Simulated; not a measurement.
# Zr4V8, a composed functional: a self-consistent calculation at fixed positions

Program: an electronic-structure code (development build), plane waves with its own PAW datasets. The cell is a known structure type with other elements put in, then strained and with its atoms displaced. It was generated, and needn't be a real material.

## Input

Lengths are in Å, energies in eV and positions fractional. Keys for the starting density, mixing and convergence are left out.

```yaml
crystal:
  lattice:
    - [5.227469, -0.051105, -0.052658]
    - [-2.657993, 4.540808, -0.030791]
    - [-0.086008, -0.107729, 8.231321]
  atoms:
    - { symbol: Zr, position: [0.316203, 0.659836, 0.054367] }
    - { symbol: Zr, position: [0.651097, 0.314674, 0.552485] }
    - { symbol: Zr, position: [0.33656, 0.665893, 0.443891] }
    - { symbol: Zr, position: [0.671189, 0.343583, 0.946961] }
    - { symbol: V, position: [0.823416, 0.661597, 0.239337] }
    - { symbol: V, position: [0.153021, 0.824783, 0.739385] }
    - { symbol: V, position: [0.32347, 0.15954, 0.247497] }
    - { symbol: V, position: [0.171785, 0.34125, 0.740317] }
    - { symbol: V, position: [0.830439, 0.174924, 0.249614] }
    - { symbol: V, position: [0.674133, 0.843171, 0.751357] }
    - { symbol: V, position: [0.992058, 0.00676, 0.99393] }
    - { symbol: V, position: [0.008697, 0.000211, 0.493124] }
kpoints:
  mp_grid: { grid: [4, 4, 3], shift: [0.0, 0.5, 0.0] }
magnetization:
  spin_polarized: false
scf:
  occupations: { method: methfessel_paxton, width: 0.1268 }
  lower_state_search: "off"
hamiltonian:
  pseudopotentials: { kind: paw }
  xc: { exchange: { b88: 0.1, pbe: 0.9 }, correlation: pbe }
basis:
  ecutwfc: 420
```

## Result

- Free energy: -40044.3561 eV per cell, -3337.0297 eV per atom (its zero depends on the PAW datasets)
- Energy extrapolated to zero smearing: -40044.3533 eV per cell
- Valence electrons: 152
- k-points at the start of the run: 24
- Spin: not polarised

Electrons near each atom are the smooth valence density's integral over a sphere (radii in Å: Zr 1.40, V 1.40). The spheres may overlap, only waves up to 11 Å⁻¹ are summed, and the values aren't ionic charges.

| Atom | Electrons |
|---|---|
| Zr 1 | 10.16 |
| Zr 2 | 10.18 |
| Zr 3 | 10.18 |
| Zr 4 | 10.18 |
| V 5 | 12.48 |
| V 6 | 12.46 |
| V 7 | 12.51 |
| V 8 | 12.47 |
| V 9 | 12.47 |
| V 10 | 12.49 |
| V 11 | 12.53 |
| V 12 | 12.55 |

Long-wave Fourier components of the smooth valence density, as its integral over the cell times exp(-iG·r), in electrons:

| h k l | d, Å | Re | Im |
|---|---|---|---|
| 0 0 1 | 8.228 | -0.38 | -0.40 |
| 1 -1 0 | 4.562 | 14.0 | 0.02 |
| 0 1 0 | 4.513 | 13.7 | -0.83 |
| 1 0 0 | 4.484 | 15.3 | -0.06 |
| 0 0 2 | 4.114 | -15.2 | -2.31 |
| 0 1 -1 | 4.001 | 6.95 | 0.26 |
| 1 -1 -1 | 3.999 | 8.66 | 0.00 |
| 1 0 -1 | 3.989 | -6.50 | 2.01 |
| 1 -1 1 | 3.981 | -8.17 | 0.78 |
| 0 1 1 | 3.914 | -10.2 | 0.79 |
| 1 0 1 | 3.887 | 8.75 | 3.40 |
| 0 1 -2 | 3.081 | -0.76 | -2.14 |
| 1 0 -2 | 3.079 | 0.07 | -0.44 |
| 1 -1 -2 | 3.063 | 0.54 | -1.16 |

This state isn't known to be the ground state.
